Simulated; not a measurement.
# K3GaP6, r2SCAN: a self-consistent calculation at fixed positions

Program: an electronic-structure code (development build), plane waves with its own PAW datasets. The cell is a known structure type with other elements put in, at an estimated volume. It was generated, and needn't be a real material.

## Input

Lengths are in Å, energies in eV and positions fractional. Keys for the starting density, mixing and convergence are left out.

```yaml
crystal:
  lattice:
    - [0.0, 4.636187, 4.636187]
    - [4.636187, 0.0, 4.636187]
    - [4.636187, 4.636187, 0.0]
  atoms:
    - { symbol: K, position: [0.25, 0.25, 0.25] }
    - { symbol: K, position: [0.75, 0.75, 0.75] }
    - { symbol: K, position: [0.0, 0.0, 0.0] }
    - { symbol: Ga, position: [0.5, 0.5, 0.5] }
    - { symbol: P, position: [0.7098, 0.2902, 0.2902] }
    - { symbol: P, position: [0.2902, 0.7098, 0.2902] }
    - { symbol: P, position: [0.2902, 0.7098, 0.7098] }
    - { symbol: P, position: [0.7098, 0.2902, 0.7098] }
    - { symbol: P, position: [0.2902, 0.2902, 0.7098] }
    - { symbol: P, position: [0.7098, 0.7098, 0.2902] }
kpoints:
  mp_grid: { grid: [4, 4, 4], shift: [0.0, 0.0, 0.0] }
magnetization:
  spin_polarized: false
scf:
  occupations: { method: cold, width: 0.0237 }
  lower_state_search: "off"
hamiltonian:
  pseudopotentials: { kind: paw }
  xc: r2scan
basis:
  ecutwfc: 500
```

## Result

- Free energy: -12957.8101 eV per cell, -1295.7810 eV per atom (its zero depends on the PAW datasets)
- Energy extrapolated to zero smearing: -12957.8103 eV per cell
- Valence electrons: 70
- k-points at the start of the run: 8
- Spin: not polarised

Electrons near each atom are the smooth valence density's integral over a sphere (radii in Å: K 1.40, Ga 1.40, P 1.39). The spheres may overlap, only waves up to 11 Å⁻¹ are summed, and the values aren't ionic charges.

| Atom | Electrons |
|---|---|
| K 1 | 7.87 |
| K 2 | 7.87 |
| K 3 | 8.14 |
| Ga 4 | 15.23 |
| P 5 | 4.77 |
| P 6 | 4.77 |
| P 7 | 4.77 |
| P 8 | 4.77 |
| P 9 | 4.77 |
| P 10 | 4.77 |

Long-wave Fourier components of the smooth valence density, as its integral over the cell times exp(-iG·r), in electrons:

| h k l | d, Å | Re | Im |
|---|---|---|---|
| 0 1 0 | 5.353 | -9.57 | 0.00 |
| 1 0 0 | 5.353 | -9.57 | 0.00 |
| 1 1 1 | 5.353 | -9.57 | 0.00 |
| 0 0 1 | 5.353 | -9.57 | 0.00 |
| 0 1 1 | 4.636 | 11.3 | 0.00 |
| 1 0 1 | 4.636 | 11.3 | 0.00 |
| 1 1 0 | 4.636 | 11.3 | 0.00 |
| 1 -1 0 | 3.278 | 22.5 | 0.00 |
| 0 1 -1 | 3.278 | 22.5 | 0.00 |
| 1 0 -1 | 3.278 | 22.5 | 0.00 |
| 1 2 1 | 3.278 | 22.5 | 0.00 |
| 2 1 1 | 3.278 | 22.5 | 0.00 |
| 1 1 2 | 3.278 | 22.5 | 0.00 |
| 0 2 1 | 2.796 | -3.45 | 0.00 |

This state isn't known to be the ground state.
